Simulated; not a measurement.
# Te2OsI6, a composed functional: a self-consistent calculation at fixed positions

Program: an electronic-structure code (development build), plane waves with its own PAW datasets. The cell is a known structure type with other elements put in, at an estimated volume. It was generated, and needn't be a real material.

## Input

Lengths are in Å, energies in eV and positions fractional. Keys for the starting density, mixing and convergence are left out.

```yaml
crystal:
  lattice:
    - [9.091136, 0.0, 0.0]
    - [-4.545568, 7.87316, 0.0]
    - [0.0, 0.0, 4.605763]
  atoms:
    - { symbol: Te, position: [0.3333, 0.6667, 0.0] }
    - { symbol: Te, position: [0.6667, 0.3333, 0.0] }
    - { symbol: Os, position: [0.0, 0.0, 0.5] }
    - { symbol: I, position: [0.6126, 0.0, 0.5] }
    - { symbol: I, position: [0.3874, 0.3874, 0.5] }
    - { symbol: I, position: [0.0, 0.6126, 0.5] }
    - { symbol: I, position: [0.2386, 0.0, 0.0] }
    - { symbol: I, position: [0.7614, 0.7614, 0.0] }
    - { symbol: I, position: [0.0, 0.2386, 0.0] }
kpoints:
  mp_grid: { grid: [3, 3, 4], shift: [0.0, 0.0, 0.5] }
magnetization:
  spin_polarized: false
scf:
  occupations: { method: fermi_dirac, width: 0.0205 }
  lower_state_search: "off"
hamiltonian:
  pseudopotentials: { kind: paw }
  xc: { exchange: { rpw86: 0.2, b88: 0.8 }, correlation: pbe }
basis:
  ecutwfc: 420
```

## Result

- Free energy: -70683.8358 eV per cell, -7853.7595 eV per atom (its zero depends on the PAW datasets)
- Energy extrapolated to zero smearing: -70683.8232 eV per cell
- Valence electrons: 150
- k-points at the start of the run: 8
- Spin: not polarised

Electrons near each atom are the smooth valence density's integral over a sphere (radii in Å: Te 1.40, Os 1.40, I 1.40). The spheres may overlap, only waves up to 11 Å⁻¹ are summed, and the values aren't ionic charges.

| Atom | Electrons |
|---|---|
| Te 1 | 13.75 |
| Te 2 | 13.75 |
| Os 3 | 14.13 |
| I 4 | 14.95 |
| I 5 | 14.95 |
| I 6 | 14.95 |
| I 7 | 14.93 |
| I 8 | 14.93 |
| I 9 | 14.93 |

Long-wave Fourier components of the smooth valence density, as its integral over the cell times exp(-iG·r), in electrons:

| h k l | d, Å | Re | Im |
|---|---|---|---|
| 1 0 0 | 7.873 | 9.67 | 0.00 |
| 0 1 0 | 7.873 | 9.67 | 0.00 |
| 1 -1 0 | 7.873 | 9.65 | 0.00 |
| 0 0 1 | 4.606 | 12.1 | 0.00 |
| 1 1 0 | 4.546 | 7.48 | 5.91 |
| 1 -2 0 | 4.546 | 7.48 | 5.91 |
| 2 -1 0 | 4.546 | 7.48 | -5.91 |
| 0 1 1 | 3.975 | -2.20 | 0.00 |
| 0 1 -1 | 3.975 | -2.20 | 0.00 |
| 1 0 1 | 3.975 | -2.20 | 0.00 |
| 1 0 -1 | 3.975 | -2.20 | 0.00 |
| 1 -1 1 | 3.975 | -2.21 | 0.00 |
| 1 -1 -1 | 3.975 | -2.21 | 0.00 |
| 2 0 0 | 3.937 | 4.00 | 0.00 |

This state isn't known to be the ground state.
